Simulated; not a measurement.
# In4Er4B, PBE: a self-consistent calculation at fixed positions

Program: an electronic-structure code (development build), plane waves with its own PAW datasets. The cell is a crystal's, with a point defect. It was generated, and needn't be a real material.

## Input

Lengths are in Å, energies in eV and positions fractional. Keys for the starting density, mixing and convergence are left out.

```yaml
crystal:
  lattice:
    - [3.758512, 0.121322, -3.531998]
    - [0.063742, 7.193199, -0.178902]
    - [3.93101, -0.05758, 3.704496]
  atoms:
    - { symbol: In, position: [0.994568, 0.247174, 0.50539] }
    - { symbol: In, position: [0.001148, 0.749575, 0.510936] }
    - { symbol: In, position: [0.503477, 0.248614, 0.997571] }
    - { symbol: In, position: [0.497784, 0.754231, 0.002994] }
    - { symbol: Er, position: [0.994476, 0.002234, 0.003549] }
    - { symbol: Er, position: [0.995871, 0.499594, 0.002643] }
    - { symbol: Er, position: [0.502965, 0.007725, 0.50735] }
    - { symbol: Er, position: [0.49832, 0.500363, 0.503745] }
    - { symbol: B, position: [0.239587, 0.754703, 0.260197] }
kpoints:
  mp_grid: { grid: [4, 3, 4], shift: [0.0, 0.0, 0.0] }
magnetization:
  spin_polarized: false
scf:
  occupations: { method: fermi_dirac }
  lower_state_search: "off"
hamiltonian:
  pseudopotentials: { kind: paw }
  xc: pbe
basis:
  ecutwfc: 420
```

## Result

- Free energy: -70891.0242 eV per cell, -7876.7805 eV per atom (its zero depends on the PAW datasets)
- Energy extrapolated to zero smearing: -70889.9674 eV per cell
- Valence electrons: 143
- k-points at the start of the run: 26
- Spin: not polarised

Electrons near each atom are the smooth valence density's integral over a sphere (radii in Å: In 1.40, Er 1.40, B 1.15). The spheres may overlap, only waves up to 11 Å⁻¹ are summed, and the values aren't ionic charges.

| Atom | Electrons |
|---|---|
| In 1 | 11.60 |
| In 2 | 12.07 |
| In 3 | 11.60 |
| In 4 | 11.96 |
| Er 5 | 20.09 |
| Er 6 | 20.07 |
| Er 7 | 20.08 |
| Er 8 | 20.08 |
| B 9 | 3.57 |

Long-wave Fourier components of the smooth valence density, as its integral over the cell times exp(-iG·r), in electrons:

| h k l | d, Å | Re | Im |
|---|---|---|---|
| 0 1 0 | 7.186 | 0.65 | 1.42 |
| 0 0 1 | 5.390 | -0.10 | -0.82 |
| 1 0 0 | 5.144 | 0.14 | -0.78 |
| 0 1 -1 | 4.363 | -1.99 | 0.17 |
| 1 1 0 | 4.282 | 2.78 | 1.28 |
| 0 1 1 | 4.263 | 2.42 | 0.63 |
| 1 -1 0 | 4.090 | -3.05 | -0.06 |
| 1 0 1 | 3.841 | 28.1 | -0.14 |
| 1 0 -1 | 3.612 | 31.6 | 1.77 |
| 0 2 0 | 3.593 | 27.6 | -1.95 |
| 1 1 1 | 3.414 | -1.20 | -3.52 |
| 1 -1 1 | 3.361 | 0.15 | 1.93 |
| 1 1 -1 | 3.294 | -0.06 | 0.99 |
| 1 -1 -1 | 3.164 | -0.69 | -0.69 |

This state isn't known to be the ground state.
